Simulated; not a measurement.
# N3NiSr2, a composed functional: a self-consistent calculation at fixed positions

Program: an electronic-structure code (development build), plane waves with its own PAW datasets. The cell is a known structure type with other elements put in, at an estimated volume. It was generated, and needn't be a real material.

## Input

Lengths are in Å, energies in eV and positions fractional. Keys for the starting density, mixing and convergence are left out.

```yaml
crystal:
  lattice:
    - [0.0, 3.52413457, 0.0]
    - [3.96826155, 0.0, 0.0]
    - [1.98413077, 1.76206778, -6.39651931]
  atoms:
    - { symbol: "N", position: [0.0, 0.5, 0.0], spin: 0.0 }
    - { symbol: Ni, position: [0.0, 0.0, 0.0], spin: 2.0 }
    - { symbol: "N", position: [0.161, 0.161, 0.678], spin: 0.0 }
    - { symbol: "N", position: [0.839, 0.839, 0.322], spin: 0.0 }
    - { symbol: Sr, position: [0.353, 0.353, 0.294], spin: 0.0 }
    - { symbol: Sr, position: [0.647, 0.647, 0.706], spin: 0.0 }
kpoints:
  mp_grid: { grid: [3, 3, 2], shift: [0, 0, 0] }
magnetization:
  spin_polarized: true
scf:
  occupations: { method: gaussian, width: 0.0964 }
hamiltonian:
  pseudopotentials: { kind: paw }
  xc:
    exchange: hjs_pbesol
    correlation: pbesol
    exx: { coeff: 0.157, omega: 0.293 }
basis:
  ecutwfc: 420
```

## Result

The hybrid ran on the mesh above. Its free energy and density were then corrected to a 5×5×3 mesh, by adding the change that a PBEsol run showed between the two meshes.

- Free energy: -13953.6189 eV per cell, -2325.6032 eV per atom (its zero depends on the PAW datasets)
- Valence electrons: 53
- k-points at the start of the run: 10
- Spin: collinear
- Total spin moment of the cell: about 3.4 μB

Electrons near each atom are the smooth valence density's integral over a sphere (radii in Å: N 1.02, Ni 1.38, Sr 1.40). The spheres may overlap, only waves up to 11 Å⁻¹ are summed, and the values aren't ionic charges. The spin moments are the program's own, from other spheres that don't overlap.

| Atom | Electrons | Spin moment, μB |
|---|---|---|
| N 1 | 4.67 | 0.73 |
| Ni 2 | 17.88 | 0.99 |
| N 3 | 4.59 | 0.74 |
| N 4 | 4.59 | 0.74 |
| Sr 5 | 8.21 | 0.02 |
| Sr 6 | 8.21 | 0.02 |

Long-wave Fourier components of the smooth valence density, as its integral over the cell times exp(-iG·r), in electrons:

| h k l | d, Å | Re | Im |
|---|---|---|---|
| 0 0 1 | 6.396 | 12.8 | 0.00 |
| 0 1 0 | 3.790 | 7.96 | 0.00 |
| 0 1 1 | 3.790 | 7.96 | 0.00 |
| 1 0 1 | 3.398 | 15.4 | 0.00 |
| 1 0 0 | 3.398 | 15.4 | 0.00 |
| 0 0 2 | 3.198 | 4.48 | 0.00 |
| 0 1 2 | 2.905 | 11.7 | 0.00 |
| 0 1 -1 | 2.905 | 11.7 | 0.00 |
| 1 0 2 | 2.716 | 17.4 | 0.00 |
| 1 0 -1 | 2.716 | 17.4 | 0.00 |
| 1 1 1 | 2.635 | 23.5 | 0.00 |
| 1 -1 0 | 2.635 | 23.5 | 0.00 |
| 1 1 2 | 2.436 | 5.04 | 0.00 |
| 1 -1 1 | 2.436 | 5.03 | 0.00 |

This state isn't known to be the ground state.
